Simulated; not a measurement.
# Fe2K2S4, PBE: a self-consistent calculation at fixed positions

Program: an electronic-structure code (development build), plane waves with its own PAW datasets. The cell is strained, with displaced atoms. It was generated, and needn't be a real material.

## Input

Lengths are in Å, energies in eV and positions fractional. Keys for the starting density, mixing and convergence are left out.

```yaml
crystal:
  lattice:
    - [3.601765, 5.740625, 0.017064]
    - [3.615525, -5.74925, 0.00162]
    - [2.151826, -0.009361, -5.024119]
  atoms:
    - { symbol: Fe, position: [0.024236, 0.977212, 0.741139] }
    - { symbol: Fe, position: [0.958877, 0.991754, 0.22855] }
    - { symbol: K, position: [0.354121, 0.633461, 0.740801] }
    - { symbol: K, position: [0.687924, 0.417624, 0.244797] }
    - { symbol: S, position: [0.302243, 0.078471, 0.933446] }
    - { symbol: S, position: [0.927102, 0.693392, 0.582033] }
    - { symbol: S, position: [0.68493, 0.873521, 0.084965] }
    - { symbol: S, position: [0.044011, 0.261969, 0.390415] }
kpoints:
  mp_grid: { grid: [3, 3, 4], shift: [0.0, 0.5, 0.5] }
magnetization:
  spin_polarized: false
scf:
  occupations: { method: fermi_dirac }
  lower_state_search: "off"
hamiltonian:
  pseudopotentials: { kind: paw }
  xc: pbe
basis:
  ecutwfc: 420
```

## Result

- Free energy: -15649.5922 eV per cell, -1956.1990 eV per atom (its zero depends on the PAW datasets)
- Energy extrapolated to zero smearing: -15649.4351 eV per cell
- Valence electrons: 74
- k-points at the start of the run: 18
- Spin: not polarised

Electrons near each atom are the smooth valence density's integral over a sphere (radii in Å: Fe 1.40, K 1.40, S 1.32). The spheres may overlap, only waves up to 11 Å⁻¹ are summed, and the values aren't ionic charges.

| Atom | Electrons |
|---|---|
| Fe 1 | 15.83 |
| Fe 2 | 16.18 |
| K 3 | 7.80 |
| K 4 | 7.83 |
| S 5 | 5.27 |
| S 6 | 5.32 |
| S 7 | 5.41 |
| S 8 | 5.36 |

Long-wave Fourier components of the smooth valence density, as its integral over the cell times exp(-iG·r), in electrons:

| h k l | d, Å | Re | Im |
|---|---|---|---|
| 0 1 0 | 5.753 | 22.9 | 5.52 |
| 1 0 0 | 5.747 | 26.4 | 3.16 |
| 1 -1 0 | 5.745 | 29.7 | -1.70 |
| 0 0 1 | 5.030 | 1.53 | -1.00 |
| 0 1 1 | 4.651 | -3.04 | 0.99 |
| 1 0 1 | 4.639 | 10.9 | -1.55 |
| 1 -1 -1 | 3.789 | 0.27 | 1.30 |
| 1 -1 1 | 3.779 | 3.56 | -1.19 |
| 1 1 1 | 3.464 | -2.79 | 1.73 |
| 1 1 0 | 3.321 | 24.9 | -1.16 |
| 1 -2 0 | 3.320 | 29.2 | -1.77 |
| 2 -1 0 | 3.316 | 28.6 | -0.28 |
| 1 0 -1 | 3.277 | -21.0 | 1.37 |
| 0 1 -1 | 3.275 | 15.8 | -0.63 |

This state isn't known to be the ground state.
